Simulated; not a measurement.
# Ag4O8Cu4, LDA: a self-consistent calculation at fixed positions

Program: an electronic-structure code (development build), plane waves with its own PAW datasets. The cell is a slab in vacuum. It was generated, and needn't be a real material.

## Input

Lengths are in Å, energies in eV and positions fractional. Keys for the starting density, mixing and convergence are left out.

```yaml
crystal:
  lattice:
    - [6.329584, 0.0, 0.0]
    - [0.680204, -2.957258, 0.0]
    - [0.0, 0.0, 26.58127404]
  atoms:
    - { symbol: Ag, position: [0.967797, 0.737203, 0.32882821] }
    - { symbol: Ag, position: [0.929394, 0.340797, 0.42161992] }
    - { symbol: Ag, position: [0.856373, 0.003431, 0.52892975] }
    - { symbol: Ag, position: [0.763372, 0.445284, 0.63804137] }
    - { symbol: O, position: [0.282608, 0.636921, 0.34019512] }
    - { symbol: O, position: [0.246574, 0.154379, 0.44507837] }
    - { symbol: O, position: [0.130126, 0.768704, 0.5319811] }
    - { symbol: O, position: [0.133361, 0.361295, 0.62785849] }
    - { symbol: O, position: [0.619071, 0.031262, 0.31977399] }
    - { symbol: O, position: [0.540764, 0.592498, 0.41992421] }
    - { symbol: O, position: [0.533975, 0.109126, 0.52943207] }
    - { symbol: O, position: [0.468405, 0.583621, 0.61398778] }
    - { symbol: Cu, position: [0.456368, 0.145017, 0.37834874] }
    - { symbol: Cu, position: [0.375831, 0.711014, 0.48301983] }
    - { symbol: Cu, position: [0.321439, 0.256526, 0.56492979] }
    - { symbol: Cu, position: [0.249534, 0.765673, 0.68022601] }
kpoints:
  mp_grid: { grid: [3, 6, 1], shift: [0.5, 0.5, 0.0] }
magnetization:
  spin_polarized: false
scf:
  occupations: { method: fermi_dirac }
  lower_state_search: "off"
hamiltonian:
  pseudopotentials: { kind: paw }
  xc: lda
efield:
  axis: 3
  dipole_correction: true
  amplitude: 0.281
basis:
  ecutwfc: 420
```

## Result

- Free energy: -60472.4113 eV per cell, -3779.5257 eV per atom (its zero depends on the PAW datasets)
- Energy extrapolated to zero smearing: -60472.1557 eV per cell
- Valence electrons: 200
- k-points at the start of the run: 9
- Spin: not polarised

Electrons near each atom are the smooth valence density's integral over a sphere (radii in Å: Ag 1.40, O 0.95, Cu 1.40). The spheres may overlap, only waves up to 11 Å⁻¹ are summed, and the values aren't ionic charges.

| Atom | Electrons |
|---|---|
| Ag 1 | 18.07 |
| Ag 2 | 17.97 |
| Ag 3 | 18.70 |
| Ag 4 | 18.09 |
| O 5 | 5.46 |
| O 6 | 5.60 |
| O 7 | 5.76 |
| O 8 | 5.43 |
| O 9 | 5.36 |
| O 10 | 5.53 |
| O 11 | 5.76 |
| O 12 | 5.51 |
| Cu 13 | 19.25 |
| Cu 14 | 19.39 |
| Cu 15 | 19.83 |
| Cu 16 | 18.12 |

Long-wave Fourier components of the smooth valence density, as its integral over the cell times exp(-iG·r), in electrons:

| h k l | d, Å | Re | Im |
|---|---|---|---|
| 0 0 1 | 26.581 | -151 | -3.12 |
| 0 0 2 | 13.291 | 47.3 | 3.10 |
| 0 0 3 | 8.860 | 28.4 | 0.51 |
| 0 0 4 | 6.645 | -32.0 | -5.51 |
| 1 0 0 | 6.168 | -7.06 | -23.6 |
| 1 0 1 | 6.009 | 19.6 | 14.9 |
| 1 0 -1 | 6.009 | -1.57 | 20.1 |
| 1 0 2 | 5.595 | -18.3 | -5.49 |
| 1 0 -2 | 5.595 | -3.89 | -7.19 |
| 0 0 5 | 5.316 | -7.60 | 9.61 |
| 1 0 3 | 5.062 | 1.78 | 5.42 |
| 1 0 -3 | 5.062 | 11.7 | -0.92 |
| 1 0 4 | 4.521 | 11.6 | -10.6 |
| 1 0 -4 | 4.521 | -4.41 | -4.22 |

This state isn't known to be the ground state.
